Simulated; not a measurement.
# Au5Cs, PBE with spin-orbit coupling: a self-consistent calculation at fixed positions

Program: an electronic-structure code (development build), plane waves with its own PAW datasets. The cell is a known structure type with other elements put in, then strained and with its atoms displaced. It was generated, and needn't be a real material.

## Input

Lengths are in Å, energies in eV and positions fractional. Keys for the starting density, mixing and convergence are left out.

```yaml
crystal:
  lattice:
    - [6.298138, -0.009509, -0.003569]
    - [-3.157304, 5.469825, -0.003654]
    - [-0.002928, -0.005152, 5.168186]
  atoms:
    - { symbol: Au, position: [0.653334, 0.303627, 0.27841] }
    - { symbol: Au, position: [0.344788, 0.674471, 0.71953] }
    - { symbol: Au, position: [0.541149, 0.03212, 0.999511] }
    - { symbol: Au, position: [0.999018, 0.479281, 0.00565] }
    - { symbol: Au, position: [0.518946, 0.521914, 0.004173] }
    - { symbol: Cs, position: [0.997868, 0.995597, 0.485498] }
kpoints:
  mp_grid: { grid: [4, 4, 4], shift: [0.0, 0.5, 0.0] }
magnetization:
  noncollinear: true
  spin_orbit: true
scf:
  occupations: { method: gaussian, width: 0.0376 }
hamiltonian:
  pseudopotentials: { kind: paw_fr }
  xc: pbe
basis:
  ecutwfc: 420
```

## Result

- Free energy: -71601.8822 eV per cell, -11933.6470 eV per atom (its zero depends on the PAW datasets)
- Energy extrapolated to zero smearing: -71601.8809 eV per cell
- Valence electrons: 104
- k-points at the start of the run: 32
- Spin: spinor wavefunctions, with every site's spin moment under 0.01 μB

Electrons near each atom are the smooth valence density's integral over a sphere (radii in Å: Au 1.40, Cs 1.40). The spheres may overlap, only waves up to 11 Å⁻¹ are summed, and the values aren't ionic charges.

| Atom | Electrons |
|---|---|
| Au 1 | 18.69 |
| Au 2 | 18.20 |
| Au 3 | 18.52 |
| Au 4 | 18.06 |
| Au 5 | 18.08 |
| Cs 6 | 6.68 |

Long-wave Fourier components of the smooth valence density, as its integral over the cell times exp(-iG·r), in electrons:

| h k l | d, Å | Re | Im |
|---|---|---|---|
| 0 1 0 | 5.465 | -22.9 | -3.84 |
| 1 -1 0 | 5.464 | -27.3 | 4.27 |
| 1 0 0 | 5.450 | -27.8 | 6.16 |
| 0 0 1 | 5.168 | 36.2 | -1.51 |
| 0 1 -1 | 3.759 | 8.57 | -1.60 |
| 1 -1 1 | 3.755 | -37.9 | 3.62 |
| 1 -1 -1 | 3.755 | 7.41 | 1.36 |
| 1 0 -1 | 3.754 | -36.9 | 5.76 |
| 0 1 1 | 3.751 | -40.9 | -4.00 |
| 1 0 1 | 3.746 | 7.59 | 4.94 |
| 1 -2 0 | 3.158 | 14.8 | -10.0 |
| 1 1 0 | 3.150 | 15.8 | 2.58 |
| 2 -1 0 | 3.149 | 14.8 | -2.51 |
| 0 2 0 | 2.732 | 18.3 | -6.24 |

This state isn't known to be the ground state.
